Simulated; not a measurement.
# Cu2F4, PBE: a self-consistent calculation at fixed positions

Program: an electronic-structure code (development build), plane waves with its own PAW datasets. The cell is strained, with displaced atoms. It was generated, and needn't be a real material.

## Input

Lengths are in Å, energies in eV and positions fractional. Keys for the starting density, mixing and convergence are left out.

```yaml
crystal:
  lattice:
    - [3.259363, 0.021858, 0.078466]
    - [0.030181, 4.601418, -0.033107]
    - [0.639333, -0.029707, 4.535616]
  atoms:
    - { symbol: Cu, position: [0.001187, 0.992999, 0.997285] }
    - { symbol: Cu, position: [0.507906, 0.497209, 0.493025] }
    - { symbol: F, position: [0.956276, 0.294952, 0.281476] }
    - { symbol: F, position: [0.563766, 0.80568, 0.195526] }
    - { symbol: F, position: [0.047956, 0.692421, 0.709405] }
    - { symbol: F, position: [0.460384, 0.200085, 0.792468] }
kpoints:
  mp_grid: { grid: [6, 4, 4], shift: [0.5, 0.5, 0.0] }
magnetization:
  spin_polarized: false
scf:
  occupations: { method: fermi_dirac }
  lower_state_search: "off"
hamiltonian:
  pseudopotentials: { kind: paw }
  xc: pbe
basis:
  ecutwfc: 420
```

## Result

- Free energy: -16481.3316 eV per cell, -2746.8886 eV per atom (its zero depends on the PAW datasets)
- Energy extrapolated to zero smearing: -16481.2704 eV per cell
- Valence electrons: 66
- k-points at the start of the run: 48
- Spin: not polarised

Electrons near each atom are the smooth valence density's integral over a sphere (radii in Å: Cu 1.40, F 0.96). The spheres may overlap, only waves up to 11 Å⁻¹ are summed, and the values aren't ionic charges.

| Atom | Electrons |
|---|---|
| Cu 1 | 19.28 |
| Cu 2 | 19.00 |
| F 3 | 6.73 |
| F 4 | 6.73 |
| F 5 | 6.72 |
| F 6 | 6.70 |

Long-wave Fourier components of the smooth valence density, as its integral over the cell times exp(-iG·r), in electrons:

| h k l | d, Å | Re | Im |
|---|---|---|---|
| 0 1 0 | 4.601 | 0.10 | 0.19 |
| 0 0 1 | 4.519 | 0.96 | -0.37 |
| 0 1 -1 | 3.248 | 31.9 | 0.64 |
| 1 0 0 | 3.216 | 0.15 | 1.30 |
| 0 1 1 | 3.200 | 31.1 | 1.37 |
| 1 0 1 | 2.850 | 29.0 | 0.05 |
| 1 1 0 | 2.655 | 20.7 | 0.64 |
| 1 -1 0 | 2.617 | 21.2 | -1.29 |
| 1 0 -1 | 2.439 | 15.7 | -0.70 |
| 1 1 1 | 2.427 | -18.1 | 0.54 |
| 1 -1 1 | 2.418 | 17.7 | -0.54 |
| 0 2 0 | 2.300 | 10.7 | 1.24 |
| 0 0 2 | 2.259 | 9.48 | 0.49 |
| 1 1 -1 | 2.172 | 13.5 | 0.48 |

This state isn't known to be the ground state.
